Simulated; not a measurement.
# O2Pa2Br6, a composed functional +U: a self-consistent calculation at fixed positions

Program: an electronic-structure code (development build), plane waves with its own PAW datasets. The cell is strained, with displaced atoms. It was generated, and needn't be a real material.

## Input

Lengths are in Å, energies in eV and positions fractional. Keys for the starting density, mixing and convergence are left out.

```yaml
crystal:
  lattice:
    - [-0.003301, 3.894284, -0.010596]
    - [8.5709, -1.954352, 0.011901]
    - [3.791036, 0.020206, -8.952755]
  atoms:
    - { symbol: O, position: [0.750073, 0.479855, 0.569222] }
    - { symbol: O, position: [0.281661, 0.521861, 0.430874] }
    - { symbol: Pa, position: [0.168054, 0.398641, 0.688245] }
    - { symbol: Pa, position: [0.821643, 0.595708, 0.31887] }
    - { symbol: Br, position: [0.358721, 0.6565, 0.765441] }
    - { symbol: Br, position: [0.664464, 0.354753, 0.223926] }
    - { symbol: Br, position: [0.634784, 0.208513, 0.935887] }
    - { symbol: Br, position: [0.38103, 0.787339, 0.055483] }
    - { symbol: Br, position: [0.112571, 0.094695, 0.67162] }
    - { symbol: Br, position: [0.992995, 0.931923, 0.343775] }
kpoints:
  mp_grid: { grid: [5, 3, 2], shift: [0.5, 0.5, 0.5] }
magnetization:
  spin_polarized: false
scf:
  occupations: { method: fermi_dirac, width: 0.0583 }
  lower_state_search: "off"
hamiltonian:
  pseudopotentials: { kind: paw }
  xc: { exchange: { rpbe: 0.85, pbe: 0.15 }, correlation: pbe }
  hubbard:
    projectors: all-electron-ortho-atomic
    sites: [{ species: Br, l: p, u_eff: 7.99 }]
basis:
  ecutwfc: 420
```

## Result

- Free energy: -45195.6979 eV per cell, -4519.5698 eV per atom (its zero depends on the PAW datasets)
- Energy extrapolated to zero smearing: -45195.6979 eV per cell
- Valence electrons: 80
- k-points at the start of the run: 15
- Spin: not polarised

Electrons near each atom are the smooth valence density's integral over a sphere (radii in Å: O 0.95, Pa 1.40, Br 1.40). The spheres may overlap, only waves up to 11 Å⁻¹ are summed, and the values aren't ionic charges.

| Atom | Electrons |
|---|---|
| O 1 | 5.78 |
| O 2 | 5.76 |
| Pa 3 | 9.62 |
| Pa 4 | 9.58 |
| Br 5 | 6.22 |
| Br 6 | 6.23 |
| Br 7 | 6.17 |
| Br 8 | 6.14 |
| Br 9 | 6.18 |
| Br 10 | 6.10 |

Eigenvalues of the Hubbard occupation matrices (for one spin):

- Br 5 4p: 0.83 0.91 0.91
- Br 6 4p: 0.82 0.90 0.91
- Br 7 4p: 0.85 0.88 0.95
- Br 8 4p: 0.85 0.90 0.95
- Br 9 4p: 0.83 0.92 0.92
- Br 10 4p: 0.83 0.95 0.95

Long-wave Fourier components of the smooth valence density, as its integral over the cell times exp(-iG·r), in electrons:

| h k l | d, Å | Re | Im |
|---|---|---|---|
| 0 0 1 | 8.956 | -12.4 | 0.86 |
| 0 1 0 | 7.894 | -21.9 | -0.81 |
| 0 1 1 | 7.558 | 24.7 | 0.15 |
| 0 1 -1 | 5.030 | 2.84 | -0.29 |
| 0 1 2 | 4.773 | -2.30 | 2.29 |
| 0 0 2 | 4.478 | -10.1 | 0.65 |
| 0 2 1 | 4.278 | -18.0 | -1.77 |
| 0 2 0 | 3.947 | 8.57 | -0.66 |
| 1 -1 0 | 3.784 | -0.52 | -1.35 |
| 0 2 2 | 3.779 | 8.19 | 1.80 |
| 1 0 0 | 3.778 | 1.80 | -1.57 |
| 1 0 1 | 3.610 | 1.77 | 0.82 |
| 1 -1 -1 | 3.601 | 2.72 | 1.53 |
| 1 -1 1 | 3.381 | -21.9 | 1.16 |

This state isn't known to be the ground state.
